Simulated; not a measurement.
# NaRhRb2F5, PBEsol: a self-consistent calculation at fixed positions

Program: an electronic-structure code (development build), plane waves with its own PAW datasets. The cell is a crystal's, with a point defect. It was generated, and needn't be a real material.

## Input

Lengths are in Å, energies in eV and positions fractional. Keys for the starting density, mixing and convergence are left out.

```yaml
crystal:
  lattice:
    - [-0.009589, 4.362158, 4.362652]
    - [4.34364, 2.0e-05, 4.353042]
    - [4.323225, 4.332134, 0.020435]
  atoms:
    - { symbol: Na, position: [0.470909, 0.516503, 0.521548] }
    - { symbol: Rh, position: [0.983856, 0.996247, 0.997753] }
    - { symbol: Rb, position: [0.229454, 0.298818, 0.203243] }
    - { symbol: Rb, position: [0.757802, 0.723464, 0.762944] }
    - { symbol: F, position: [0.797595, 0.255159, 0.236316] }
    - { symbol: F, position: [0.216835, 0.753761, 0.221921] }
    - { symbol: F, position: [0.249455, 0.722426, 0.756165] }
    - { symbol: F, position: [0.210625, 0.255396, 0.769144] }
    - { symbol: F, position: [0.75596, 0.779458, 0.221617] }
kpoints:
  mp_grid: { grid: [4, 4, 4], shift: [0.5, 0.0, 0.0] }
magnetization:
  spin_polarized: false
scf:
  occupations: { method: fermi_dirac, width: 0.0128 }
  lower_state_search: "off"
hamiltonian:
  pseudopotentials: { kind: paw }
  xc: pbesol
basis:
  ecutwfc: 420
```

## Result

- Free energy: -18254.8566 eV per cell, -2028.3174 eV per atom (its zero depends on the PAW datasets)
- Energy extrapolated to zero smearing: -18254.8527 eV per cell
- Valence electrons: 79
- k-points at the start of the run: 32
- Spin: not polarised

Electrons near each atom are the smooth valence density's integral over a sphere (radii in Å: Na 1.40, Rh 1.40, Rb 1.40, F 0.96). The spheres may overlap, only waves up to 11 Å⁻¹ are summed, and the values aren't ionic charges.

| Atom | Electrons |
|---|---|
| Na 1 | 8.61 |
| Rh 2 | 16.21 |
| Rb 3 | 7.47 |
| Rb 4 | 7.45 |
| F 5 | 6.64 |
| F 6 | 6.69 |
| F 7 | 6.69 |
| F 8 | 6.66 |
| F 9 | 6.70 |

Long-wave Fourier components of the smooth valence density, as its integral over the cell times exp(-iG·r), in electrons:

| h k l | d, Å | Re | Im |
|---|---|---|---|
| 1 0 0 | 5.035 | 12.7 | -6.55 |
| 0 1 0 | 5.021 | 3.05 | 7.68 |
| 1 1 1 | 5.021 | 6.34 | -3.69 |
| 0 0 1 | 4.989 | 12.6 | -4.87 |
| 1 1 0 | 4.348 | 15.0 | 2.87 |
| 1 0 1 | 4.347 | 28.6 | -1.92 |
| 0 1 1 | 4.338 | 14.8 | -2.95 |
| 2 1 1 | 3.085 | 20.5 | -2.03 |
| 1 -1 0 | 3.081 | 19.9 | 7.26 |
| 1 2 1 | 3.075 | 9.36 | 3.36 |
| 1 0 -1 | 3.067 | 9.83 | 3.71 |
| 0 1 -1 | 3.063 | 20.0 | 1.99 |
| 1 1 2 | 3.060 | 20.7 | 0.05 |
| 2 0 1 | 2.630 | 1.34 | 4.09 |

This state isn't known to be the ground state.
